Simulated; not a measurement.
# Br6Ti2Cs2, r2SCAN: a self-consistent calculation at fixed positions

Program: an electronic-structure code (development build), plane waves with its own PAW datasets. The cell is strained, with displaced atoms. It was generated, and needn't be a real material.

## Input

Lengths are in Å, energies in eV and positions fractional. Keys for the starting density, mixing and convergence are left out.

```yaml
crystal:
  lattice:
    - [3.926403, 6.352263, -0.202349]
    - [-3.468061, 6.08764, -0.163999]
    - [-0.031844, -0.175624, 6.299455]
  atoms:
    - { symbol: Br, position: [0.170933, 0.158841, 0.240244] }
    - { symbol: Br, position: [0.817814, 0.332713, 0.76807] }
    - { symbol: Br, position: [0.672864, 0.170398, 0.252905] }
    - { symbol: Br, position: [0.855085, 0.818692, 0.728038] }
    - { symbol: Br, position: [0.160696, 0.668085, 0.251746] }
    - { symbol: Br, position: [0.331519, 0.816409, 0.72706] }
    - { symbol: Ti, position: [0.009066, 0.988802, 0.998123] }
    - { symbol: Ti, position: [0.998658, 0.97053, 0.492459] }
    - { symbol: Cs, position: [0.326831, 0.317721, 0.754363] }
    - { symbol: Cs, position: [0.657486, 0.663991, 0.246263] }
kpoints:
  mp_grid: { grid: [3, 3, 3], shift: [0.5, 0.5, 0.0] }
magnetization:
  spin_polarized: false
scf:
  occupations: { method: cold, width: 0.0189 }
  lower_state_search: "off"
hamiltonian:
  pseudopotentials: { kind: paw }
  xc: r2scan
basis:
  ecutwfc: 500
```

## Result

- Free energy: -33152.3197 eV per cell, -3315.2320 eV per atom (its zero depends on the PAW datasets)
- Energy extrapolated to zero smearing: -33152.3192 eV per cell
- Valence electrons: 84
- k-points at the start of the run: 14
- Spin: not polarised

Electrons near each atom are the smooth valence density's integral over a sphere (radii in Å: Br 1.40, Ti 1.40, Cs 1.40). The spheres may overlap, only waves up to 11 Å⁻¹ are summed, and the values aren't ionic charges.

| Atom | Electrons |
|---|---|
| Br 1 | 6.20 |
| Br 2 | 6.18 |
| Br 3 | 6.19 |
| Br 4 | 6.26 |
| Br 5 | 6.27 |
| Br 6 | 6.19 |
| Ti 7 | 10.88 |
| Ti 8 | 10.99 |
| Cs 9 | 6.69 |
| Cs 10 | 6.69 |

Long-wave Fourier components of the smooth valence density, as the integral over the cell of the density times exp(-iG·r), in electrons:

| h k l | d, Å | Re | Im |
|---|---|---|---|
| 1 0 0 | 6.553 | 20.4 | -0.91 |
| 0 0 1 | 6.291 | -0.43 | -0.51 |
| 1 1 0 | 6.200 | 20.9 | 2.00 |
| 0 1 0 | 6.150 | 19.3 | 2.86 |
| 1 0 -1 | 4.623 | -1.08 | -0.43 |
| 1 1 -1 | 4.547 | 1.40 | -2.09 |
| 1 0 1 | 4.458 | 1.38 | -0.27 |
| 0 1 -1 | 4.447 | -1.47 | -2.18 |
| 0 1 1 | 4.350 | 0.13 | -3.76 |
| 1 1 1 | 4.296 | -1.19 | -2.88 |
| 2 1 0 | 3.723 | 17.1 | 4.35 |
| 1 -1 0 | 3.690 | 17.0 | -3.98 |
| 1 2 0 | 3.500 | 15.8 | 4.64 |
| 2 1 -1 | 3.284 | 1.80 | -1.60 |

This state isn't known to be the ground state.
